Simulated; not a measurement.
# MgFeS5, PBE: a self-consistent calculation at fixed positions

Program: an electronic-structure code (development build), plane waves with its own PAW datasets. The cell is a known structure type with other elements put in, then strained and with its atoms displaced. It was generated, and needn't be a real material.

## Input

Lengths are in Å, energies in eV and positions fractional. Keys for the starting density, mixing and convergence are left out.

```yaml
crystal:
  lattice:
    - [-0.02987, 0.008539, 4.193896]
    - [4.120612, -3.480523, 2.058932]
    - [4.309094, 3.668795, -2.120207]
  atoms:
    - { symbol: Mg, position: [0.010557, 0.000329, 0.982787] }
    - { symbol: Fe, position: [0.01338, 0.49707, 0.505763] }
    - { symbol: S, position: [0.99825, 0.744169, 0.741582] }
    - { symbol: S, position: [0.984235, 0.281113, 0.26701] }
    - { symbol: S, position: [0.496575, 0.514278, 0.492618] }
    - { symbol: S, position: [0.748991, 0.790718, 0.229941] }
    - { symbol: S, position: [0.302722, 0.220871, 0.811753] }
kpoints:
  mp_grid: { grid: [5, 4, 3], shift: [0.0, 0.0, 0.5] }
magnetization:
  spin_polarized: false
scf:
  occupations: { method: fermi_dirac }
  lower_state_search: "off"
hamiltonian:
  pseudopotentials: { kind: paw }
  xc: pbe
basis:
  ecutwfc: 420
```

## Result

- Free energy: -10911.6933 eV per cell, -1558.8133 eV per atom (its zero depends on the PAW datasets)
- Energy extrapolated to zero smearing: -10911.5730 eV per cell
- Valence electrons: 56
- k-points at the start of the run: 31
- Spin: not polarised

Electrons near each atom are the smooth valence density's integral over a sphere (radii in Å: Mg 1.40, Fe 1.40, S 1.32). The spheres may overlap, only waves up to 11 Å⁻¹ are summed, and the values aren't ionic charges.

| Atom | Electrons |
|---|---|
| Mg 1 | 9.47 |
| Fe 2 | 17.85 |
| S 3 | 5.46 |
| S 4 | 5.50 |
| S 5 | 5.44 |
| S 6 | 5.38 |
| S 7 | 5.37 |

Long-wave Fourier components of the smooth valence density, as its integral over the cell times exp(-iG·r), in electrons:

| h k l | d, Å | Re | Im |
|---|---|---|---|
| 0 0 1 | 5.576 | -8.62 | 1.01 |
| 0 1 0 | 5.336 | -9.08 | 0.17 |
| 0 1 1 | 4.211 | 25.2 | 0.00 |
| 1 0 -1 | 3.776 | -9.49 | -0.71 |
| 1 1 0 | 3.732 | -8.84 | 1.50 |
| 1 0 0 | 3.625 | 22.3 | -1.10 |
| 1 1 -1 | 3.610 | 21.4 | -1.16 |
| 0 1 -1 | 3.576 | 24.0 | -1.52 |
| 1 0 -2 | 2.790 | 9.44 | -2.54 |
| 0 0 2 | 2.788 | 11.6 | 2.21 |
| 1 1 1 | 2.761 | 10.3 | -0.23 |
| 1 -1 -1 | 2.734 | 10.7 | -2.78 |
| 1 2 0 | 2.695 | 10.2 | 0.11 |
| 0 2 0 | 2.668 | 11.6 | 0.93 |

This state isn't known to be the ground state.
